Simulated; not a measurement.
# AgCo, a composed functional: a self-consistent calculation at fixed positions

Program: an electronic-structure code (development build), plane waves with its own PAW datasets. The cell is a known structure type with other elements put in, at an estimated volume. It was generated, and needn't be a real material.

## Input

Lengths are in Å, energies in eV and positions fractional. Keys for the starting density, mixing and convergence are left out.

```yaml
crystal:
  lattice:
    - [2.76632397, 0.0, 0.0]
    - [0.0, 2.76632397, 0.0]
    - [0.0, 0.0, 3.88639041]
  atoms:
    - { symbol: Ag, position: [0.0, 0.0, 0.0] }
    - { symbol: Co, position: [0.5, 0.5, 0.5] }
kpoints:
  mp_grid: { grid: [6, 6, 5], shift: [0.0, 0.0, 0.5] }
magnetization:
  spin_polarized: false
scf:
  occupations: { method: cold, width: 0.1507 }
  lower_state_search: "off"
hamiltonian:
  pseudopotentials: { kind: paw }
  xc: { exchange: rpbe, correlation: lda }
basis:
  ecutwfc: 420
```

## Result

- Free energy: -12810.4437 eV per cell, -6405.2218 eV per atom (its zero depends on the PAW datasets)
- Energy extrapolated to zero smearing: -12810.4432 eV per cell
- Valence electrons: 36
- k-points at the start of the run: 30
- Spin: not polarised

Electrons near each atom are the smooth valence density's integral over a sphere (radii in Å: Ag 1.40, Co 1.39). The spheres may overlap, only waves up to 11 Å⁻¹ are summed, and the values aren't ionic charges.

| Atom | Electrons |
|---|---|
| Ag 1 | 18.23 |
| Co 2 | 16.42 |

Long-wave Fourier components of the smooth valence density, as its integral over the cell times exp(-iG·r), in electrons:

| h k l | d, Å | Re | Im |
|---|---|---|---|
| 0 0 1 | 3.886 | 0.63 | 0.00 |
| 0 1 0 | 2.766 | -0.21 | 0.00 |
| 1 0 0 | 2.766 | -0.21 | 0.00 |
| 0 1 1 | 2.254 | 20.3 | 0.00 |
| 0 1 -1 | 2.254 | 20.3 | 0.00 |
| 1 0 1 | 2.254 | 20.3 | 0.00 |
| 1 0 -1 | 2.254 | 20.3 | 0.00 |
| 1 1 0 | 1.956 | 17.6 | 0.00 |
| 1 -1 0 | 1.956 | 17.6 | 0.00 |
| 0 0 2 | 1.943 | 17.4 | 0.00 |
| 1 1 1 | 1.747 | -1.69 | 0.00 |
| 1 1 -1 | 1.747 | -1.69 | 0.00 |
| 1 -1 1 | 1.747 | -1.69 | 0.00 |
| 1 -1 -1 | 1.747 | -1.69 | 0.00 |

This state isn't known to be the ground state.
